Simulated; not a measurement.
# Li4F8Ga4, a composed functional: a self-consistent calculation at fixed positions

Program: an electronic-structure code (development build), plane waves with its own PAW datasets. The cell is a known structure type with other elements put in, at an estimated volume. It was generated, and needn't be a real material.

## Input

Lengths are in Å, energies in eV and positions fractional. Keys for the starting density, mixing and convergence are left out.

```yaml
crystal:
  lattice:
    - [5.683184, 0.0, 0.0]
    - [0.0, 6.707105, 0.0]
    - [0.0, 0.0, 5.272351]
  atoms:
    - { symbol: Li, position: [0.418, 0.128, 0.51] }
    - { symbol: Li, position: [0.582, 0.872, 0.01] }
    - { symbol: Li, position: [0.082, 0.628, 0.01] }
    - { symbol: Li, position: [0.918, 0.372, 0.51] }
    - { symbol: F, position: [0.0682, 0.1117, 0.3695] }
    - { symbol: F, position: [0.9318, 0.8883, 0.8695] }
    - { symbol: F, position: [0.4318, 0.6117, 0.8695] }
    - { symbol: F, position: [0.5682, 0.3883, 0.3695] }
    - { symbol: Ga, position: [0.08226, 0.12627, 0.0] }
    - { symbol: Ga, position: [0.91774, 0.87373, 0.5] }
    - { symbol: Ga, position: [0.41774, 0.62627, 0.5] }
    - { symbol: Ga, position: [0.58226, 0.37373, 0.0] }
    - { symbol: F, position: [0.4069, 0.1376, 0.8937] }
    - { symbol: F, position: [0.5931, 0.8624, 0.3937] }
    - { symbol: F, position: [0.0931, 0.6376, 0.3937] }
    - { symbol: F, position: [0.9069, 0.3624, 0.8937] }
kpoints:
  mp_grid: { grid: [3, 3, 4], shift: [0.0, 0.5, 0.5] }
magnetization:
  spin_polarized: false
scf:
  occupations: { method: fermi_dirac }
  lower_state_search: "off"
hamiltonian:
  pseudopotentials: { kind: paw }
  xc: { exchange: { slater: 0.5, b88: 0.5 }, correlation: lyp }
basis:
  ecutwfc: 420
```

## Result

- Free energy: -22127.0672 eV per cell, -1382.9417 eV per atom (its zero depends on the PAW datasets)
- Energy extrapolated to zero smearing: -22127.0336 eV per cell
- Valence electrons: 120
- k-points at the start of the run: 8
- Spin: not polarised

Electrons near each atom are the smooth valence density's integral over a sphere (radii in Å: Li 1.40, F 0.96, Ga 1.40). The spheres may overlap, only waves up to 11 Å⁻¹ are summed, and the values aren't ionic charges.

| Atom | Electrons |
|---|---|
| Li 1 | 2.91 |
| Li 2 | 2.91 |
| Li 3 | 2.91 |
| Li 4 | 2.91 |
| F 5 | 6.75 |
| F 6 | 6.75 |
| F 7 | 6.75 |
| F 8 | 6.75 |
| Ga 9 | 12.64 |
| Ga 10 | 12.64 |
| Ga 11 | 12.64 |
| Ga 12 | 12.64 |
| F 13 | 6.75 |
| F 14 | 6.75 |
| F 15 | 6.75 |
| F 16 | 6.75 |

Long-wave Fourier components of the smooth valence density, as its integral over the cell times exp(-iG·r), in electrons:

| h k l | d, Å | Re | Im |
|---|---|---|---|
| 1 1 0 | 4.336 | 24.4 | 0.00 |
| 1 -1 0 | 4.336 | 24.4 | 0.00 |
| 0 1 1 | 4.145 | 0.38 | -27.5 |
| 0 1 -1 | 4.145 | -0.38 | -27.5 |
| 0 2 0 | 3.354 | -0.72 | 0.00 |
| 1 1 1 | 3.349 | -0.03 | -12.1 |
| 1 1 -1 | 3.349 | 0.03 | -12.1 |
| 1 -1 1 | 3.349 | -0.03 | -12.1 |
| 1 -1 -1 | 3.349 | 0.03 | -12.1 |
| 1 2 0 | 2.888 | -41.5 | 0.00 |
| 1 -2 0 | 2.888 | 41.5 | 0.00 |
| 2 0 0 | 2.842 | 43.7 | 0.00 |
| 0 0 2 | 2.636 | 43.8 | 38.9 |
| 2 1 0 | 2.616 | -12.1 | 0.00 |

This state isn't known to be the ground state.
